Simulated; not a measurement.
# VGe, HSE06: a self-consistent calculation at fixed positions

Program: an electronic-structure code (development build), plane waves with its own PAW datasets. The cell is a known structure type with other elements put in, at an estimated volume. It was generated, and needn't be a real material.

## Input

Lengths are in Å, energies in eV and positions fractional. Keys for the starting density, mixing and convergence are left out.

```yaml
crystal:
  lattice:
    - [1.60907411, 2.78699609, 0.0]
    - [-1.60907411, 2.78699609, 0.0]
    - [0.0, 0.0, 3.13547522]
  atoms:
    - { symbol: V, position: [0.0, 0.0, 0.0], spin: 2.0 }
    - { symbol: Ge, position: [0.6667, 0.6666, 0.5] }
kpoints:
  mp_grid: { grid: [6, 6, 6], shift: [0, 0, 0] }
magnetization:
  spin_polarized: true
scf:
  occupations: { method: cold, width: 0.0233 }
hamiltonian:
  pseudopotentials: { kind: paw }
  xc: hse06
basis:
  ecutwfc: 420
```

## Result

- Free energy: -7206.6456 eV per cell, -3603.3228 eV per atom (its zero depends on the PAW datasets)
- Energy extrapolated to zero smearing: -7206.6456 eV per cell
- Valence electrons: 27
- k-points at the start of the run: 52
- Spin: collinear
- Total spin moment of the cell: about 1.6 μB

Electrons near each atom are the smooth valence density's integral over a sphere (radii in Å: V 1.40, Ge 1.40). The spheres may overlap, only waves up to 11 Å⁻¹ are summed, and the values aren't ionic charges. The spin moments are the program's own, from other spheres that don't overlap.

| Atom | Electrons | Spin moment, μB |
|---|---|---|
| V 1 | 12.53 | 1.40 |
| Ge 2 | 13.57 | -0.07 |

Long-wave Fourier components of the smooth valence density, as its integral over the cell times exp(-iG·r), in electrons:

| h k l | d, Å | Re | Im |
|---|---|---|---|
| 0 0 1 | 3.135 | -1.41 | 0.00 |
| 0 1 0 | 2.787 | 3.29 | 8.05 |
| 1 0 0 | 2.787 | 3.30 | 8.05 |
| 1 1 0 | 2.787 | 3.30 | -8.05 |
| 0 1 1 | 2.083 | 9.68 | -6.48 |
| 0 1 -1 | 2.083 | 9.68 | -6.48 |
| 1 0 1 | 2.083 | 9.68 | -6.49 |
| 1 0 -1 | 2.083 | 9.68 | -6.49 |
| 1 1 1 | 2.083 | 9.68 | 6.49 |
| 1 1 -1 | 2.083 | 9.68 | 6.49 |
| 1 2 0 | 1.609 | 10.3 | 0.00 |
| 1 -1 0 | 1.609 | 10.3 | 0.00 |
| 2 1 0 | 1.609 | 10.3 | 0.00 |
| 0 0 2 | 1.568 | 9.75 | 0.00 |

This state isn't known to be the ground state.
